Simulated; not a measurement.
# O6Ti2Ba2, PBE +U: a self-consistent calculation at fixed positions

Program: an electronic-structure code (development build), plane waves with its own PAW datasets. The cell matches entry 1542189 of the Crystallography Open Database, at 0.970 times its volume per atom.

## Input

Lengths are in Å, energies in eV and positions fractional. Keys for the starting density, mixing and convergence are left out.

```yaml
crystal:
  lattice:
    - [4.04079255, 4.04079255, 0.0]
    - [0.0, 4.04079255, 4.04079255]
    - [4.04079255, 0.0, 4.04079255]
  atoms:
    - { symbol: O, position: [0.25, 0.75, 0.75], spin: 0.0 }
    - { symbol: O, position: [0.75, 0.25, 0.25], spin: 0.0 }
    - { symbol: O, position: [0.25, 0.75, 0.25], spin: 0.0 }
    - { symbol: O, position: [0.75, 0.25, 0.75], spin: 0.0 }
    - { symbol: O, position: [0.25, 0.25, 0.75], spin: 0.0 }
    - { symbol: O, position: [0.75, 0.75, 0.25], spin: 0.0 }
    - { symbol: Ti, position: [0.25, 0.25, 0.25], spin: 1.0 }
    - { symbol: Ti, position: [0.75, 0.75, 0.75], spin: 1.0 }
    - { symbol: Ba, position: [0.0, 0.0, 0.0], spin: 0.0 }
    - { symbol: Ba, position: [0.5, 0.5, 0.5], spin: 0.0 }
kpoints:
  mp_grid: { grid: [4, 4, 4], shift: [0.0, 0.0, 0.0] }
magnetization:
  spin_polarized: true
scf:
  occupations: { method: fermi_dirac }
  lower_state_search: full
hamiltonian:
  pseudopotentials: { kind: paw }
  xc: pbe
  hubbard:
    projectors: all-electron-ortho-atomic
    sites: [{ species: Ti, l: d, u_eff: 1.17 }]
total_charge: -2
basis:
  ecutwfc: 420
```

## Result

- Free energy: -20258.0289 eV per cell, -2025.8029 eV per atom (its zero depends on the PAW datasets)
- Energy extrapolated to zero smearing: -20257.9140 eV per cell
- Valence electrons: 82
- k-points at the start of the run: 36 (the crystal's symmetry wasn't imposed)
- Spin: collinear
- Total spin moment of the cell: about 0.0 μB

Electrons near each atom are the smooth valence density's integral over a sphere (radii in Å: O 0.95, Ti 1.40, Ba 1.40). The spheres may overlap, only waves up to 11 Å⁻¹ are summed, and the values aren't ionic charges. The spin moments are the program's own, from other spheres that don't overlap.

| Atom | Electrons | Spin moment, μB |
|---|---|---|
| O 1 | 5.83 | -0.01 |
| O 2 | 5.83 | 0.01 |
| O 3 | 5.83 | -0.01 |
| O 4 | 5.83 | 0.01 |
| O 5 | 5.83 | -0.01 |
| O 6 | 5.83 | 0.01 |
| Ti 7 | 10.70 | -2.22 |
| Ti 8 | 10.70 | 2.22 |
| Ba 9 | 8.95 | 0.00 |
| Ba 10 | 8.95 | 0.00 |

Long-wave Fourier components of the smooth valence density, as its integral over the cell times exp(-iG·r), in electrons:

| h k l | d, Å | Re | Im |
|---|---|---|---|
| 0 1 1 | 4.041 | 3.60 | 0.00 |
| 1 0 1 | 4.041 | 3.60 | 0.00 |
| 1 1 0 | 4.041 | 3.60 | 0.00 |
| 0 1 -1 | 2.857 | 12.0 | 0.00 |
| 1 0 -1 | 2.857 | 11.9 | 0.00 |
| 1 1 2 | 2.857 | 12.0 | 0.00 |
| 1 2 1 | 2.857 | 12.0 | 0.00 |
| 1 -1 0 | 2.857 | 11.9 | 0.00 |
| 2 1 1 | 2.857 | 11.9 | 0.00 |
| 0 0 2 | 2.333 | -30.2 | 0.00 |
| 0 2 0 | 2.333 | -30.2 | 0.00 |
| 2 0 0 | 2.333 | -30.3 | 0.00 |
| 2 2 2 | 2.333 | -30.2 | 0.00 |
| 0 2 2 | 2.020 | 31.1 | 0.00 |

This state isn't known to be the ground state.
